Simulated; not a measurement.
# O8Co4BaSr, PBE: a self-consistent calculation at fixed positions

Program: an electronic-structure code (development build), plane waves with its own PAW datasets. The cell is disordered. It was generated, and needn't be a real material.

## Input

Lengths are in Å, energies in eV and positions fractional. Keys for the starting density, mixing and convergence are left out.

```yaml
crystal:
  lattice:
    - [6.721408, 1.158096, -0.25848]
    - [0.908127, 5.792642, 0.775833]
    - [-0.129938, -0.200817, 6.084555]
  atoms:
    - { symbol: O, position: [0.843629, 0.18506, 0.749843] }
    - { symbol: O, position: [0.578785, 0.142006, 0.463605] }
    - { symbol: O, position: [0.194897, 0.698883, 0.993086] }
    - { symbol: O, position: [0.099268, 0.909561, 0.675531] }
    - { symbol: O, position: [0.388439, 0.919463, 0.567498] }
    - { symbol: O, position: [0.399834, 0.692547, 0.808209] }
    - { symbol: O, position: [0.275728, 0.6822, 0.527006] }
    - { symbol: O, position: [0.807054, 0.22866, 0.379413] }
    - { symbol: Co, position: [0.436298, 0.490291, 0.261208] }
    - { symbol: Co, position: [0.99472, 0.003337, 0.142345] }
    - { symbol: Co, position: [0.742509, 0.445662, 0.021432] }
    - { symbol: Co, position: [0.267494, 0.304711, 0.586783] }
    - { symbol: Ba, position: [0.813474, 0.662173, 0.541718] }
    - { symbol: Sr, position: [0.531233, 0.020999, 0.017378] }
kpoints:
  mp_grid: { grid: [3, 3, 3], shift: [0.5, 0.5, 0.0] }
magnetization:
  spin_polarized: false
scf:
  occupations: { method: fermi_dirac }
  lower_state_search: "off"
hamiltonian:
  pseudopotentials: { kind: paw }
  xc: pbe
basis:
  ecutwfc: 420
```

## Result

- Free energy: -34509.2167 eV per cell, -2464.9441 eV per atom (its zero depends on the PAW datasets)
- Energy extrapolated to zero smearing: -34508.7503 eV per cell
- Valence electrons: 136
- k-points at the start of the run: 14
- Spin: not polarised

Electrons near each atom are the smooth valence density's integral over a sphere (radii in Å: O 0.95, Co 1.39, Ba 1.40, Sr 1.40). The spheres may overlap, only waves up to 11 Å⁻¹ are summed, and the values aren't ionic charges.

| Atom | Electrons |
|---|---|
| O 1 | 5.30 |
| O 2 | 5.38 |
| O 3 | 5.33 |
| O 4 | 5.26 |
| O 5 | 5.37 |
| O 6 | 5.31 |
| O 7 | 5.37 |
| O 8 | 5.34 |
| Co 9 | 16.19 |
| Co 10 | 15.99 |
| Co 11 | 16.13 |
| Co 12 | 16.07 |
| Ba 13 | 7.36 |
| Sr 14 | 8.00 |

Long-wave Fourier components of the smooth valence density, as its integral over the cell times exp(-iG·r), in electrons:

| h k l | d, Å | Re | Im |
|---|---|---|---|
| 1 0 0 | 6.451 | -9.22 | -5.27 |
| 0 0 1 | 6.031 | -3.51 | -6.51 |
| 0 1 0 | 5.577 | -5.92 | -9.87 |
| 1 1 0 | 5.106 | 34.6 | 0.51 |
| 1 0 -1 | 4.643 | -2.50 | 17.7 |
| 0 1 1 | 4.369 | -4.79 | 13.0 |
| 1 0 1 | 4.202 | 18.5 | 24.3 |
| 1 1 1 | 3.962 | 28.2 | -35.5 |
| 0 1 -1 | 3.866 | 3.67 | 2.14 |
| 1 1 -1 | 3.836 | 13.1 | 6.31 |
| 1 -1 0 | 3.676 | 8.46 | -1.75 |
| 1 -1 -1 | 3.350 | -5.10 | 5.84 |
| 2 1 0 | 3.286 | 33.2 | -1.91 |
| 2 0 0 | 3.226 | -8.41 | 19.0 |

This state isn't known to be the ground state.
